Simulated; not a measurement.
# Ga9Ru3Tm3, PBE: a self-consistent calculation at fixed positions

Program: an electronic-structure code (development build), plane waves with its own PAW datasets. The cell is disordered. It was generated, and needn't be a real material.

## Input

Lengths are in Å, energies in eV and positions fractional. Keys for the starting density, mixing and convergence are left out.

```yaml
crystal:
  lattice:
    - [7.030509, -0.161878, 0.163789]
    - [1.396807, 6.260372, 0.399686]
    - [1.052957, 2.386793, 6.452192]
  atoms:
    - { symbol: Ga, position: [0.148008, 0.919273, 0.009665] }
    - { symbol: Ga, position: [0.475165, 0.763982, 0.923404] }
    - { symbol: Ga, position: [0.338681, 0.002013, 0.54145] }
    - { symbol: Ga, position: [0.811271, 0.586614, 0.921221] }
    - { symbol: Ga, position: [0.389947, 0.176211, 0.834275] }
    - { symbol: Ga, position: [0.126529, 0.311132, 0.608563] }
    - { symbol: Ga, position: [0.919532, 0.962951, 0.769604] }
    - { symbol: Ga, position: [0.419579, 0.907119, 0.20151] }
    - { symbol: Ga, position: [0.677991, 0.909414, 0.59279] }
    - { symbol: Ru, position: [0.002553, 0.411828, 0.24943] }
    - { symbol: Ru, position: [0.225967, 0.553438, 0.872142] }
    - { symbol: Ru, position: [0.604643, 0.496123, 0.704476] }
    - { symbol: Tm, position: [0.506787, 0.41843, 0.342878] }
    - { symbol: Tm, position: [0.065259, 0.798007, 0.449987] }
    - { symbol: Tm, position: [0.762417, 0.112712, 0.096677] }
kpoints:
  mp_grid: { grid: [3, 3, 3], shift: [0.0, 0.5, 0.5] }
magnetization:
  spin_polarized: false
scf:
  occupations: { method: fermi_dirac }
  lower_state_search: "off"
hamiltonian:
  pseudopotentials: { kind: paw }
  xc: pbe
basis:
  ecutwfc: 420
```

## Result

- Free energy: -90413.5558 eV per cell, -6027.5704 eV per atom (its zero depends on the PAW datasets)
- Energy extrapolated to zero smearing: -90412.9335 eV per cell
- Valence electrons: 234
- k-points at the start of the run: 14
- Spin: not polarised

Electrons near each atom are the smooth valence density's integral over a sphere (radii in Å: Ga 1.40, Ru 1.40, Tm 1.40). The spheres may overlap, only waves up to 11 Å⁻¹ are summed, and the values aren't ionic charges.

| Atom | Electrons |
|---|---|
| Ga 1 | 12.46 |
| Ga 2 | 12.67 |
| Ga 3 | 12.31 |
| Ga 4 | 12.41 |
| Ga 5 | 12.56 |
| Ga 6 | 12.26 |
| Ga 7 | 12.31 |
| Ga 8 | 12.38 |
| Ga 9 | 12.52 |
| Ru 10 | 14.85 |
| Ru 11 | 15.01 |
| Ru 12 | 15.09 |
| Tm 13 | 20.97 |
| Tm 14 | 21.04 |
| Tm 15 | 20.98 |

Long-wave Fourier components of the smooth valence density, as its integral over the cell times exp(-iG·r), in electrons:

| h k l | d, Å | Re | Im |
|---|---|---|---|
| 1 0 0 | 6.868 | -7.42 | -8.11 |
| 0 0 1 | 6.274 | 4.91 | 12.0 |
| 0 1 0 | 5.760 | 9.30 | 10.4 |
| 0 1 1 | 5.497 | -7.34 | 1.15 |
| 1 0 1 | 4.860 | 1.21 | 9.47 |
| 1 1 1 | 4.829 | 7.57 | -25.4 |
| 1 1 0 | 4.757 | 14.6 | 7.58 |
| 1 0 -1 | 4.434 | -5.94 | 15.1 |
| 1 -1 0 | 4.135 | -1.20 | -9.63 |
| 1 -1 -1 | 3.901 | -18.6 | -10.4 |
| 0 1 -1 | 3.581 | 13.9 | -0.18 |
| 2 0 0 | 3.434 | 16.1 | -7.36 |
| 0 1 2 | 3.393 | 8.88 | -12.5 |
| 1 1 2 | 3.290 | -12.4 | 17.0 |

This state isn't known to be the ground state.
